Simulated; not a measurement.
# H8N4Li4, a composed functional: a self-consistent calculation at fixed positions

Program: an electronic-structure code (development build), plane waves with its own PAW datasets. The cell is a crystal's, with a point defect. It was generated, and needn't be a real material.

## Input

Lengths are in Å, energies in eV and positions fractional. Keys for the starting density, mixing and convergence are left out.

```yaml
crystal:
  lattice:
    - [-0.010368, 5.148161, 0.033168]
    - [5.157953, -0.010368, -0.006577]
    - [2.580504, 2.535051, -5.251041]
  atoms:
    - { symbol: H, position: [0.488926, 0.509561, 0.755269] }
    - { symbol: "N", position: [0.47573, 0.253114, 0.229335] }
    - { symbol: H, position: [0.760953, 0.7478, 0.748397] }
    - { symbol: H, position: [0.263896, 0.514082, 0.233238] }
    - { symbol: H, position: [0.359377, 0.347826, 0.763547] }
    - { symbol: "N", position: [0.660621, 0.12703, 0.22671] }
    - { symbol: "N", position: [0.876118, 0.891336, 0.781756] }
    - { symbol: "N", position: [0.125939, 0.634583, 0.227166] }
    - { symbol: Li, position: [0.00369, 0.015149, 0.993373] }
    - { symbol: Li, position: [0.75145, 0.267816, 0.49449] }
    - { symbol: Li, position: [0.485795, 0.988624, 0.999794] }
    - { symbol: Li, position: [0.993824, 0.510791, 0.000238] }
    - { symbol: H, position: [0.283469, 0.430089, 0.637359] }
    - { symbol: H, position: [0.597225, 0.93376, 0.371527] }
    - { symbol: H, position: [0.054522, 0.952543, 0.62244] }
    - { symbol: H, position: [0.046419, 0.718666, 0.356421] }
kpoints:
  mp_grid: { grid: [4, 4, 4], shift: [0.5, 0.0, 0.5] }
magnetization:
  spin_polarized: false
scf:
  occupations: { method: fermi_dirac }
  lower_state_search: "off"
hamiltonian:
  pseudopotentials: { kind: paw }
  xc: { exchange: r2scan, correlation: pbe }
basis:
  ecutwfc: 500
```

## Result

- Free energy: -2487.8832 eV per cell, -155.4927 eV per atom (its zero depends on the PAW datasets)
- Energy extrapolated to zero smearing: -2487.8793 eV per cell
- Valence electrons: 40
- k-points at the start of the run: 32
- Spin: not polarised

Electrons near each atom are the smooth valence density's integral over a sphere (radii in Å: H 0.66, N 1.02, Li 1.40). The spheres may overlap, only waves up to 11 Å⁻¹ are summed, and the values aren't ionic charges.

| Atom | Electrons |
|---|---|
| H 1 | 0.68 |
| N 2 | 5.59 |
| H 3 | 0.87 |
| H 4 | 1.11 |
| H 5 | 0.71 |
| N 6 | 5.97 |
| N 7 | 5.27 |
| N 8 | 5.36 |
| Li 9 | 3.11 |
| Li 10 | 2.60 |
| Li 11 | 2.85 |
| Li 12 | 2.92 |
| H 13 | 0.69 |
| H 14 | 1.06 |
| H 15 | 1.02 |
| H 16 | 0.94 |

Long-wave Fourier components of the smooth valence density, as its integral over the cell times exp(-iG·r), in electrons:

| h k l | d, Å | Re | Im |
|---|---|---|---|
| 0 0 1 | 5.264 | 5.65 | -6.91 |
| 1 0 0 | 4.648 | 1.59 | 3.41 |
| 0 1 1 | 4.636 | -3.27 | 4.40 |
| 0 1 0 | 4.627 | 3.53 | -2.11 |
| 1 0 1 | 4.601 | -1.29 | 4.17 |
| 1 -1 0 | 3.651 | -4.40 | -2.12 |
| 1 1 1 | 3.636 | 3.94 | 1.84 |
| 1 -1 -1 | 3.015 | 2.39 | -13.3 |
| 1 1 0 | 3.002 | 1.04 | 15.4 |
| 1 -1 1 | 2.985 | -3.18 | 12.4 |
| 1 1 2 | 2.982 | 0.56 | -15.7 |
| 1 0 -1 | 2.917 | 4.10 | -5.04 |
| 0 1 2 | 2.905 | -1.39 | 0.83 |
| 0 1 -1 | 2.898 | 6.55 | -0.23 |

This state isn't known to be the ground state.
